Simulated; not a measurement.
# Mg3Au3Gd3, a composed functional: a self-consistent calculation at fixed positions

Program: an electronic-structure code (development build), plane waves with its own PAW datasets. The cell matches entry 1510159 of the Crystallography Open Database, at 0.991 times its volume per atom.

## Input

Lengths are in Å, energies in eV and positions fractional. Keys for the starting density, mixing and convergence are left out.

```yaml
crystal:
  lattice:
    - [3.770599, 6.530869, 0.0]
    - [-3.770599, 6.530869, 0.0]
    - [0.0, 0.0, 4.115203]
  atoms:
    - { symbol: Mg, position: [0.754, 0.246, 0.5] }
    - { symbol: Mg, position: [0.246, 0.0, 0.5] }
    - { symbol: Mg, position: [0.0, 0.754, 0.5] }
    - { symbol: Au, position: [0.0, 0.0, 0.0] }
    - { symbol: Au, position: [0.3333, 0.3334, 0.5] }
    - { symbol: Au, position: [0.6667, 0.6666, 0.5] }
    - { symbol: Gd, position: [0.4125, 0.5875, 0.0] }
    - { symbol: Gd, position: [0.5875, 0.0, 0.0] }
    - { symbol: Gd, position: [0.0, 0.4125, 0.0] }
kpoints:
  mp_grid: { grid: [3, 3, 5], shift: [0.0, 0.0, 0.0] }
magnetization:
  spin_polarized: false
scf:
  occupations: { method: fermi_dirac, width: 0.0217 }
  lower_state_search: "off"
hamiltonian:
  pseudopotentials: { kind: paw }
  xc: { exchange: { b88: 0.36, rpbe: 0.64 }, correlation: pbesol }
basis:
  ecutwfc: 420
```

## Result

- Free energy: -73422.7490 eV per cell, -8158.0832 eV per atom (its zero depends on the PAW datasets)
- Energy extrapolated to zero smearing: -73422.7226 eV per cell
- Valence electrons: 141
- k-points at the start of the run: 12
- Spin: not polarised

Electrons near each atom are the smooth valence density's integral over a sphere (radii in Å: Mg 1.40, Au 1.40, Gd 1.40). The spheres may overlap, only waves up to 11 Å⁻¹ are summed, and the values aren't ionic charges.

| Atom | Electrons |
|---|---|
| Mg 1 | 9.05 |
| Mg 2 | 9.05 |
| Mg 3 | 9.05 |
| Au 4 | 18.01 |
| Au 5 | 17.96 |
| Au 6 | 17.96 |
| Gd 7 | 15.88 |
| Gd 8 | 15.87 |
| Gd 9 | 15.88 |

Long-wave Fourier components of the smooth valence density, as its integral over the cell times exp(-iG·r), in electrons:

| h k l | d, Å | Re | Im |
|---|---|---|---|
| 0 1 0 | 6.531 | -1.53 | 0.00 |
| 1 1 0 | 6.531 | -1.51 | -0.01 |
| 1 0 0 | 6.531 | -1.51 | -0.01 |
| 0 0 1 | 4.115 | 0.53 | 0.00 |
| 1 2 0 | 3.771 | 18.7 | 8.87 |
| 1 -1 0 | 3.771 | 18.7 | 8.87 |
| 2 1 0 | 3.771 | 18.6 | -8.88 |
| 0 1 1 | 3.482 | 10.2 | 0.00 |
| 0 1 -1 | 3.482 | 10.2 | 0.00 |
| 1 1 1 | 3.482 | 10.1 | 0.01 |
| 1 1 -1 | 3.482 | 10.1 | 0.01 |
| 1 0 1 | 3.482 | 10.1 | 0.01 |
| 1 0 -1 | 3.482 | 10.1 | 0.01 |
| 0 2 0 | 3.265 | 14.2 | 0.00 |

A later search on this cell and these settings reached a state 12 meV per atom lower, so the state above isn't the ground state.
